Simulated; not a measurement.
# Ir9Ce3, a composed functional: a self-consistent calculation at fixed positions

Program: an electronic-structure code (development build), plane waves with its own PAW datasets. The cell is strained, with displaced atoms. It was generated, and needn't be a real material.

## Input

Lengths are in Å, energies in eV and positions fractional. Keys for the starting density, mixing and convergence are left out.

```yaml
crystal:
  lattice:
    - [2.519722, 4.409598, 0.026831]
    - [-2.635662, 4.476536, 0.018394]
    - [0.052585, -2.918905, 8.511139]
  atoms:
    - { symbol: Ir, position: [0.589897, 0.067463, 0.245227] }
    - { symbol: Ir, position: [0.583364, 0.577907, 0.249211] }
    - { symbol: Ir, position: [0.085613, 0.590096, 0.252405] }
    - { symbol: Ir, position: [0.430014, 0.919605, 0.747364] }
    - { symbol: Ir, position: [0.930507, 0.416527, 0.75714] }
    - { symbol: Ir, position: [0.438337, 0.398147, 0.753442] }
    - { symbol: Ir, position: [0.331199, 0.336355, 0.997994] }
    - { symbol: Ir, position: [0.662188, 0.6636, 0.99658] }
    - { symbol: Ce, position: [0.140903, 0.155981, 0.415382] }
    - { symbol: Ce, position: [0.863319, 0.853877, 0.580019] }
    - { symbol: Ce, position: [0.012129, 0.001006, 0.002895] }
    - { symbol: Ir, position: [0.497128, 0.501624, 0.495037] }
kpoints:
  mp_grid: { grid: [4, 4, 2], shift: [0.0, 0.0, 0.0] }
magnetization:
  spin_polarized: false
scf:
  occupations: { method: gaussian, width: 0.1467 }
  lower_state_search: "off"
hamiltonian:
  pseudopotentials: { kind: paw }
  xc:
    exchange: { pbe: { weight: 1.0, kappa: 0.938, mu: 0.1187 } }
    correlation: lyp
basis:
  ecutwfc: 420
```

## Result

- Free energy: -125263.1776 eV per cell, -10438.5981 eV per atom (its zero depends on the PAW datasets)
- Energy extrapolated to zero smearing: -125263.1180 eV per cell
- Valence electrons: 189
- k-points at the start of the run: 20
- Spin: not polarised

Electrons near each atom are the smooth valence density's integral over a sphere (radii in Å: Ir 1.40, Ce 1.40). The spheres may overlap, only waves up to 11 Å⁻¹ are summed, and the values aren't ionic charges.

| Atom | Electrons |
|---|---|
| Ir 1 | 16.46 |
| Ir 2 | 16.53 |
| Ir 3 | 16.53 |
| Ir 4 | 16.45 |
| Ir 5 | 16.51 |
| Ir 6 | 16.52 |
| Ir 7 | 16.43 |
| Ir 8 | 16.41 |
| Ce 9 | 9.65 |
| Ce 10 | 9.63 |
| Ce 11 | 9.51 |
| Ir 12 | 16.40 |

Long-wave Fourier components of the smooth valence density, as its integral over the cell times exp(-iG·r), in electrons:

| h k l | d, Å | Re | Im |
|---|---|---|---|
| 0 0 1 | 8.526 | 9.15 | -0.42 |
| 0 1 0 | 4.442 | -31.6 | -0.44 |
| 1 1 -1 | 4.369 | -29.6 | 1.42 |
| 1 0 0 | 4.350 | -32.5 | 0.66 |
| 0 0 2 | 4.263 | -23.8 | 2.41 |
| 0 1 -1 | 4.250 | -10.6 | -1.25 |
| 1 1 0 | 4.209 | -10.1 | 0.76 |
| 1 0 -1 | 4.157 | -7.12 | 0.94 |
| 0 1 1 | 3.689 | 8.33 | -0.36 |
| 1 0 1 | 3.643 | 4.89 | -0.82 |
| 1 1 -2 | 3.631 | 7.47 | -1.22 |
| 0 1 -2 | 3.379 | -4.07 | 4.18 |
| 1 1 1 | 3.371 | -0.86 | -3.17 |
| 1 0 -2 | 3.326 | -0.83 | -2.71 |

This state isn't known to be the ground state.
